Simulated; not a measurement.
# Bi2Pt, r2SCAN +U with spin-orbit coupling: a self-consistent calculation at fixed positions

Program: an electronic-structure code (development build), plane waves with its own PAW datasets. The cell is a known structure type with other elements put in, at an estimated volume. It was generated, and needn't be a real material.

## Input

Lengths are in Å, energies in eV and positions fractional. Keys for the starting density, mixing and convergence are left out.

```yaml
crystal:
  lattice:
    - [4.930956, 0.0, 0.0]
    - [0.0, 4.930956, 0.0]
    - [0.0, 0.0, 3.06462]
  atoms:
    - { symbol: Bi, position: [0.0, 0.5, 0.5] }
    - { symbol: Bi, position: [0.5, 0.0, 0.5] }
    - { symbol: Pt, position: [0.0, 0.0, 0.0] }
kpoints:
  mp_grid: { grid: [4, 4, 6], shift: [0.0, 0.0, 0.0] }
magnetization:
  noncollinear: true
  spin_orbit: true
scf:
  occupations: { method: fermi_dirac, width: 0.0175 }
hamiltonian:
  pseudopotentials: { kind: paw_fr }
  xc: r2scan
  hubbard:
    projectors: all-electron-ortho-atomic
    sites: [{ species: Pt, l: d, u_eff: 6.5 }]
basis:
  ecutwfc: 500
```

## Result

- Free energy: -37263.7335 eV per cell, -12421.2445 eV per atom (its zero depends on the PAW datasets)
- Energy extrapolated to zero smearing: -37263.7325 eV per cell
- Valence electrons: 48
- k-points at the start of the run: 24
- Spin: spinor wavefunctions, with every site's spin moment under 0.01 μB

Electrons near each atom are the smooth valence density's integral over a sphere (radii in Å: Bi 1.40, Pt 1.40). The spheres may overlap, only waves up to 11 Å⁻¹ are summed, and the values aren't ionic charges.

| Atom | Electrons |
|---|---|
| Bi 1 | 12.90 |
| Bi 2 | 12.90 |
| Pt 3 | 17.24 |

Eigenvalues of the Hubbard occupation matrices (spin and orbital together):

- Pt 3 5d: 0.91 0.91 0.93 0.93 0.94 0.94 0.96 0.96 0.98 0.98

Long-wave Fourier components of the smooth valence density, as the integral over the cell of the density times exp(-iG·r), in electrons:

| h k l | d, Å | Re | Im |
|---|---|---|---|
| 0 1 0 | 4.931 | 14.9 | 0.00 |
| 1 0 0 | 4.931 | 14.9 | 0.00 |
| 1 1 0 | 3.487 | -5.78 | 0.00 |
| 1 -1 0 | 3.487 | -5.78 | 0.00 |
| 0 0 1 | 3.065 | -4.88 | 0.00 |
| 0 1 1 | 2.603 | 9.51 | 0.00 |
| 0 1 -1 | 2.603 | 9.51 | 0.00 |
| 1 0 1 | 2.603 | 9.51 | 0.00 |
| 1 0 -1 | 2.603 | 9.51 | 0.00 |
| 0 2 0 | 2.466 | 21.3 | 0.00 |
| 2 0 0 | 2.466 | 21.3 | 0.00 |
| 1 1 1 | 2.302 | 19.2 | 0.00 |
| 1 1 -1 | 2.302 | 19.2 | 0.00 |
| 1 -1 1 | 2.302 | 19.2 | 0.00 |

This state isn't known to be the ground state.
